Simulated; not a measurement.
# Ge4Rh4Er4, PBE: a self-consistent calculation at fixed positions

Program: an electronic-structure code (development build), plane waves with its own PAW datasets. The cell is a slab in vacuum. It was generated, and needn't be a real material.

## Input

Lengths are in Å, energies in eV and positions fractional. Keys for the starting density, mixing and convergence are left out.

```yaml
crystal:
  lattice:
    - [4.130227, 0.0, 0.0]
    - [0.151306, 7.314625, 0.0]
    - [0.0, 0.0, 17.539464]
  atoms:
    - { symbol: Ge, position: [0.2151, 0.364738, 0.062797] }
    - { symbol: Ge, position: [0.784324, 0.864611, 0.051608] }
    - { symbol: Ge, position: [0.26455, 0.142063, 0.250484] }
    - { symbol: Ge, position: [0.722639, 0.620454, 0.238752] }
    - { symbol: Rh, position: [0.245811, 0.105872, 0.032022] }
    - { symbol: Rh, position: [0.756225, 0.551845, 0.104932] }
    - { symbol: Rh, position: [0.205191, 0.43986, 0.223702] }
    - { symbol: Rh, position: [0.705429, 0.904008, 0.295503] }
    - { symbol: Er, position: [0.231582, 0.698698, 0.332584] }
    - { symbol: Er, position: [0.79888, 0.162751, 0.151709] }
    - { symbol: Er, position: [0.26542, 0.793242, 0.163094] }
    - { symbol: Er, position: [0.750697, 0.287309, 0.332574] }
kpoints:
  mp_grid: { grid: [4, 3, 1], shift: [0.5, 0.0, 0.0] }
magnetization:
  spin_polarized: false
scf:
  occupations: { method: fermi_dirac }
  lower_state_search: "off"
hamiltonian:
  pseudopotentials: { kind: paw }
  xc: pbe
basis:
  ecutwfc: 420
```

## Result

- Free energy: -91135.8628 eV per cell, -7594.6552 eV per atom (its zero depends on the PAW datasets)
- Energy extrapolated to zero smearing: -91134.8002 eV per cell
- Valence electrons: 212
- k-points at the start of the run: 6
- Spin: not polarised

Electrons near each atom are the smooth valence density's integral over a sphere (radii in Å: Ge 1.40, Rh 1.40, Er 1.40). The spheres may overlap, only waves up to 11 Å⁻¹ are summed, and the values aren't ionic charges.

| Atom | Electrons |
|---|---|
| Ge 1 | 13.81 |
| Ge 2 | 12.94 |
| Ge 3 | 13.52 |
| Ge 4 | 13.80 |
| Rh 5 | 16.58 |
| Rh 6 | 16.43 |
| Rh 7 | 16.70 |
| Rh 8 | 16.51 |
| Er 9 | 20.37 |
| Er 10 | 20.28 |
| Er 11 | 20.28 |
| Er 12 | 20.16 |

Long-wave Fourier components of the smooth valence density, as its integral over the cell times exp(-iG·r), in electrons:

| h k l | d, Å | Re | Im |
|---|---|---|---|
| 0 0 1 | 17.540 | 56.9 | -157 |
| 0 0 2 | 8.770 | -54.0 | -39.9 |
| 0 1 0 | 7.315 | -0.51 | -0.94 |
| 0 1 1 | 6.751 | 12.2 | -0.96 |
| 0 1 -1 | 6.751 | 3.79 | -14.3 |
| 0 0 3 | 5.846 | 20.7 | -2.16 |
| 0 1 2 | 5.617 | 7.80 | -10.6 |
| 0 1 -2 | 5.617 | 15.3 | -9.15 |
| 0 1 3 | 4.567 | 4.28 | -5.00 |
| 0 1 -3 | 4.567 | 12.5 | -2.02 |
| 0 0 4 | 4.385 | -1.44 | -45.7 |
| 1 0 0 | 4.129 | 8.39 | -0.66 |
| 1 0 1 | 4.019 | 10.9 | -10.2 |
| 1 0 -1 | 4.019 | 4.92 | -2.54 |

This state isn't known to be the ground state.
